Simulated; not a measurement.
# Mo4S8Ga, a composed functional: a self-consistent calculation at fixed positions

Program: an electronic-structure code (development build), plane waves with its own PAW datasets. The cell is strained, with displaced atoms. It was generated, and needn't be a real material.

## Input

Lengths are in Å, energies in eV and positions fractional. Keys for the starting density, mixing and convergence are left out.

```yaml
crystal:
  lattice:
    - [-0.024253, 4.8309, 4.848841]
    - [4.86563, -0.029397, 4.853984]
    - [4.854792, 4.825205, -0.018559]
  atoms:
    - { symbol: Mo, position: [0.405101, 0.40379, 0.393473] }
    - { symbol: Mo, position: [0.810933, 0.391213, 0.398655] }
    - { symbol: Mo, position: [0.396477, 0.39658, 0.814289] }
    - { symbol: Mo, position: [0.397618, 0.808383, 0.407667] }
    - { symbol: S, position: [0.643743, 0.631184, 0.63288] }
    - { symbol: S, position: [0.099664, 0.632381, 0.631809] }
    - { symbol: S, position: [0.64085, 0.63753, 0.099736] }
    - { symbol: S, position: [0.632744, 0.09597, 0.642153] }
    - { symbol: S, position: [0.140978, 0.138186, 0.128698] }
    - { symbol: S, position: [0.5934, 0.132628, 0.136445] }
    - { symbol: S, position: [0.132897, 0.13122, 0.598064] }
    - { symbol: S, position: [0.139258, 0.592441, 0.137229] }
    - { symbol: Ga, position: [0.003078, 0.001762, 0.004396] }
kpoints:
  mp_grid: { grid: [3, 3, 3], shift: [0.0, 0.0, 0.5] }
magnetization:
  spin_polarized: false
scf:
  occupations: { method: fermi_dirac }
  lower_state_search: "off"
hamiltonian:
  pseudopotentials: { kind: paw }
  xc: { exchange: r2scan, correlation: pbesol }
basis:
  ecutwfc: 500
```

## Result

- Free energy: -30975.8956 eV per cell, -2382.7612 eV per atom (its zero depends on the PAW datasets)
- Energy extrapolated to zero smearing: -30975.7890 eV per cell
- Valence electrons: 117
- k-points at the start of the run: 14
- Spin: not polarised

Electrons near each atom are the smooth valence density's integral over a sphere (radii in Å: Mo 1.40, S 1.32, Ga 1.40). The spheres may overlap, only waves up to 11 Å⁻¹ are summed, and the values aren't ionic charges.

| Atom | Electrons |
|---|---|
| Mo 1 | 12.90 |
| Mo 2 | 12.91 |
| Mo 3 | 12.90 |
| Mo 4 | 12.89 |
| S 5 | 5.62 |
| S 6 | 5.63 |
| S 7 | 5.64 |
| S 8 | 5.62 |
| S 9 | 5.54 |
| S 10 | 5.51 |
| S 11 | 5.51 |
| S 12 | 5.51 |
| Ga 13 | 12.31 |

Long-wave Fourier components of the smooth valence density, as the integral over the cell of the density times exp(-iG·r), in electrons:

| h k l | d, Å | Re | Im |
|---|---|---|---|
| 0 1 0 | 5.628 | -12.3 | -10.2 |
| 1 0 0 | 5.620 | -12.4 | -9.92 |
| 0 0 1 | 5.611 | -12.1 | -9.92 |
| 1 1 1 | 5.582 | -12.7 | 10.2 |
| 0 1 1 | 4.872 | 18.3 | -0.66 |
| 1 1 0 | 4.861 | 19.2 | -0.49 |
| 1 0 1 | 4.843 | 18.9 | -0.87 |
| 1 -1 0 | 3.447 | 12.5 | 0.10 |
| 1 0 -1 | 3.446 | 12.4 | -0.58 |
| 0 1 -1 | 3.439 | 12.8 | -1.27 |
| 1 2 1 | 3.436 | 12.9 | 1.11 |
| 1 1 2 | 3.422 | 12.4 | -1.11 |
| 2 1 1 | 3.422 | 13.3 | -0.85 |
| 1 -1 -1 | 2.942 | 16.5 | -9.77 |

This state isn't known to be the ground state.
